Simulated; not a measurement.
# ScSnNi2, a composed functional: a self-consistent calculation at fixed positions

Program: an electronic-structure code (development build), plane waves with its own PAW datasets. The cell is a known structure type with other elements put in, then strained and with its atoms displaced. It was generated, and needn't be a real material.

## Input

Lengths are in Å, energies in eV and positions fractional. Keys for the starting density, mixing and convergence are left out.

```yaml
crystal:
  lattice:
    - [0.081974, 3.035475, 3.07912]
    - [3.110749, -0.002318, 3.163412]
    - [3.108091, 3.117109, 0.000339]
  atoms:
    - { symbol: Sc, position: [0.528781, 0.434217, 0.60962] }
    - { symbol: Sn, position: [0.992008, 0.028003, 0.032549] }
    - { symbol: Ni, position: [0.247617, 0.296772, 0.297502] }
    - { symbol: Ni, position: [0.644774, 0.80865, 0.701393] }
kpoints:
  mp_grid: { grid: [5, 5, 5], shift: [0.5, 0.5, 0.5] }
magnetization:
  spin_polarized: false
scf:
  occupations: { method: fermi_dirac }
  lower_state_search: "off"
hamiltonian:
  pseudopotentials: { kind: paw }
  xc: { exchange: { slater: 0.56, pbe: 0.44 }, correlation: lda }
basis:
  ecutwfc: 420
```

## Result

- Free energy: -19719.9938 eV per cell, -4929.9984 eV per atom (its zero depends on the PAW datasets)
- Energy extrapolated to zero smearing: -19719.9602 eV per cell
- Valence electrons: 61
- k-points at the start of the run: 63
- Spin: not polarised

Electrons near each atom are the smooth valence density's integral over a sphere (radii in Å: Sc 1.40, Sn 1.40, Ni 1.38). The spheres may overlap, only waves up to 11 Å⁻¹ are summed, and the values aren't ionic charges.

| Atom | Electrons |
|---|---|
| Sc 1 | 10.14 |
| Sn 2 | 12.71 |
| Ni 3 | 17.92 |
| Ni 4 | 18.15 |

Long-wave Fourier components of the smooth valence density, as the integral over the cell of the density times exp(-iG·r), in electrons:

| h k l | d, Å | Re | Im |
|---|---|---|---|
| 0 1 0 | 3.599 | 3.61 | -5.00 |
| 1 1 1 | 3.597 | 18.7 | 0.38 |
| 0 0 1 | 3.596 | -5.21 | 2.72 |
| 1 0 0 | 3.471 | -6.61 | -1.33 |
| 1 1 0 | 3.119 | -11.9 | 0.27 |
| 1 0 1 | 3.076 | -8.67 | -13.9 |
| 0 1 1 | 3.067 | -11.3 | 3.72 |
| 0 1 -1 | 2.221 | 28.3 | -2.72 |
| 1 2 1 | 2.218 | 28.3 | -9.21 |
| 1 1 2 | 2.201 | 21.2 | -6.95 |
| 2 1 1 | 2.160 | 21.9 | 0.43 |
| 1 0 -1 | 2.157 | 30.5 | 11.0 |
| 1 -1 0 | 2.144 | 25.5 | 11.6 |
| 1 2 0 | 1.900 | 6.29 | -5.33 |

This state isn't known to be the ground state. Spin polarisation was switched off, and a magnetic state may lie much lower.
